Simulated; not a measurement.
# O4P4Ag4, r2SCAN: a self-consistent calculation at fixed positions

Program: an electronic-structure code (development build), plane waves with its own PAW datasets. The cell is a known structure type with other elements put in, at an estimated volume. It was generated, and needn't be a real material.

## Input

Lengths are in Å, energies in eV and positions fractional. Keys for the starting density, mixing and convergence are left out.

```yaml
crystal:
  lattice:
    - [8.908096, 0.0, 0.0]
    - [0.0, 4.115213, 0.0]
    - [0.0, 0.0, 5.504687]
  atoms:
    - { symbol: O, position: [0.0542, 0.75, 0.0903] }
    - { symbol: O, position: [0.4458, 0.25, 0.5903] }
    - { symbol: O, position: [0.5542, 0.75, 0.4097] }
    - { symbol: O, position: [0.9458, 0.25, 0.9097] }
    - { symbol: P, position: [0.2662, 0.25, 0.0473] }
    - { symbol: P, position: [0.2338, 0.75, 0.5473] }
    - { symbol: P, position: [0.7662, 0.25, 0.4527] }
    - { symbol: P, position: [0.7338, 0.75, 0.9527] }
    - { symbol: Ag, position: [0.07071, 0.25, 0.21242] }
    - { symbol: Ag, position: [0.42929, 0.75, 0.71242] }
    - { symbol: Ag, position: [0.57071, 0.25, 0.28758] }
    - { symbol: Ag, position: [0.92929, 0.75, 0.78758] }
kpoints:
  mp_grid: { grid: [2, 5, 3], shift: [0.5, 0.0, 0.0] }
magnetization:
  spin_polarized: false
scf:
  occupations: { method: fermi_dirac }
  lower_state_search: "off"
hamiltonian:
  pseudopotentials: { kind: paw }
  xc: r2scan
basis:
  ecutwfc: 500
```

## Result

- Free energy: -35700.0628 eV per cell, -2975.0052 eV per atom (its zero depends on the PAW datasets)
- Energy extrapolated to zero smearing: -35699.8994 eV per cell
- Valence electrons: 120
- k-points at the start of the run: 6
- Spin: not polarised

Electrons near each atom are the smooth valence density's integral over a sphere (radii in Å: O 0.95, P 1.39, Ag 1.40). The spheres may overlap, only waves up to 11 Å⁻¹ are summed, and the values aren't ionic charges.

| Atom | Electrons |
|---|---|
| O 1 | 5.56 |
| O 2 | 5.56 |
| O 3 | 5.56 |
| O 4 | 5.56 |
| P 5 | 4.71 |
| P 6 | 4.71 |
| P 7 | 4.71 |
| P 8 | 4.71 |
| Ag 9 | 18.57 |
| Ag 10 | 18.57 |
| Ag 11 | 18.57 |
| Ag 12 | 18.57 |

Long-wave Fourier components of the smooth valence density, as its integral over the cell times exp(-iG·r), in electrons:

| h k l | d, Å | Re | Im |
|---|---|---|---|
| 1 0 1 | 4.683 | 29.1 | 0.00 |
| 1 0 -1 | 4.683 | 29.1 | 0.00 |
| 2 0 0 | 4.454 | 43.2 | 0.00 |
| 2 0 1 | 3.462 | -47.4 | 0.00 |
| 2 0 -1 | 3.462 | 47.4 | 0.00 |
| 0 1 1 | 3.296 | -44.0 | 0.00 |
| 0 1 -1 | 3.296 | 44.0 | 0.00 |
| 1 1 1 | 3.091 | -6.72 | 0.00 |
| 1 1 -1 | 3.091 | -6.72 | 0.00 |
| 1 -1 1 | 3.091 | 6.72 | 0.00 |
| 1 -1 -1 | 3.091 | 6.72 | 0.00 |
| 2 1 0 | 3.023 | -26.7 | 0.00 |
| 2 -1 0 | 3.023 | 26.7 | 0.00 |
| 0 0 2 | 2.752 | -30.5 | 0.00 |

This state isn't known to be the ground state.
